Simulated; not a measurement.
# Sb2Mg2Na2, PBE: a self-consistent calculation at fixed positions

Program: an electronic-structure code (development build), plane waves with its own PAW datasets. The cell is a known structure type with other elements put in, then strained and with its atoms displaced. It was generated, and needn't be a real material.

## Input

Lengths are in Å, energies in eV and positions fractional. Keys for the starting density, mixing and convergence are left out.

```yaml
crystal:
  lattice:
    - [4.549103, -0.012593, -0.04076]
    - [-0.012593, 4.631976, 0.019922]
    - [-0.065795, 0.032158, 7.680111]
  atoms:
    - { symbol: Sb, position: [0.221474, 0.236712, 0.21458] }
    - { symbol: Sb, position: [0.766658, 0.755316, 0.785638] }
    - { symbol: Mg, position: [0.739283, 0.25863, 0.997692] }
    - { symbol: Mg, position: [0.264488, 0.730709, 0.008549] }
    - { symbol: Na, position: [0.25082, 0.256008, 0.620736] }
    - { symbol: Na, position: [0.735752, 0.763099, 0.36287] }
kpoints:
  mp_grid: { grid: [4, 4, 3], shift: [0.5, 0.0, 0.0] }
magnetization:
  spin_polarized: false
scf:
  occupations: { method: fermi_dirac, width: 0.0436 }
  lower_state_search: "off"
hamiltonian:
  pseudopotentials: { kind: paw }
  xc: pbe
basis:
  ecutwfc: 420
```

## Result

- Free energy: -19792.3481 eV per cell, -3298.7247 eV per atom (its zero depends on the PAW datasets)
- Energy extrapolated to zero smearing: -19792.3481 eV per cell
- Valence electrons: 68
- k-points at the start of the run: 24
- Spin: not polarised

Electrons near each atom are the smooth valence density's integral over a sphere (radii in Å: Sb 1.40, Mg 1.40, Na 1.40). The spheres may overlap, only waves up to 11 Å⁻¹ are summed, and the values aren't ionic charges.

| Atom | Electrons |
|---|---|
| Sb 1 | 13.28 |
| Sb 2 | 13.25 |
| Mg 3 | 9.00 |
| Mg 4 | 8.99 |
| Na 5 | 8.21 |
| Na 6 | 8.21 |

Long-wave Fourier components of the smooth valence density, as the integral over the cell of the density times exp(-iG·r), in electrons:

| h k l | d, Å | Re | Im |
|---|---|---|---|
| 0 0 1 | 7.679 | 13.1 | -0.95 |
| 0 1 0 | 4.632 | 0.26 | -0.04 |
| 1 0 0 | 4.548 | 1.29 | 0.10 |
| 0 1 1 | 3.981 | -11.6 | -0.61 |
| 0 1 -1 | 3.951 | 8.91 | 1.67 |
| 1 0 -1 | 3.944 | 10.9 | 0.92 |
| 1 0 1 | 3.884 | -11.0 | 0.35 |
| 0 0 2 | 3.840 | -4.48 | -0.65 |
| 1 -1 0 | 3.254 | 18.1 | 2.29 |
| 1 1 0 | 3.237 | -17.6 | -0.60 |
| 1 -1 -1 | 3.016 | -21.4 | -0.09 |
| 1 1 -1 | 2.990 | 23.0 | -0.10 |
| 1 -1 1 | 2.977 | -16.8 | -0.34 |
| 1 1 1 | 2.976 | 15.7 | -0.11 |

This state isn't known to be the ground state.
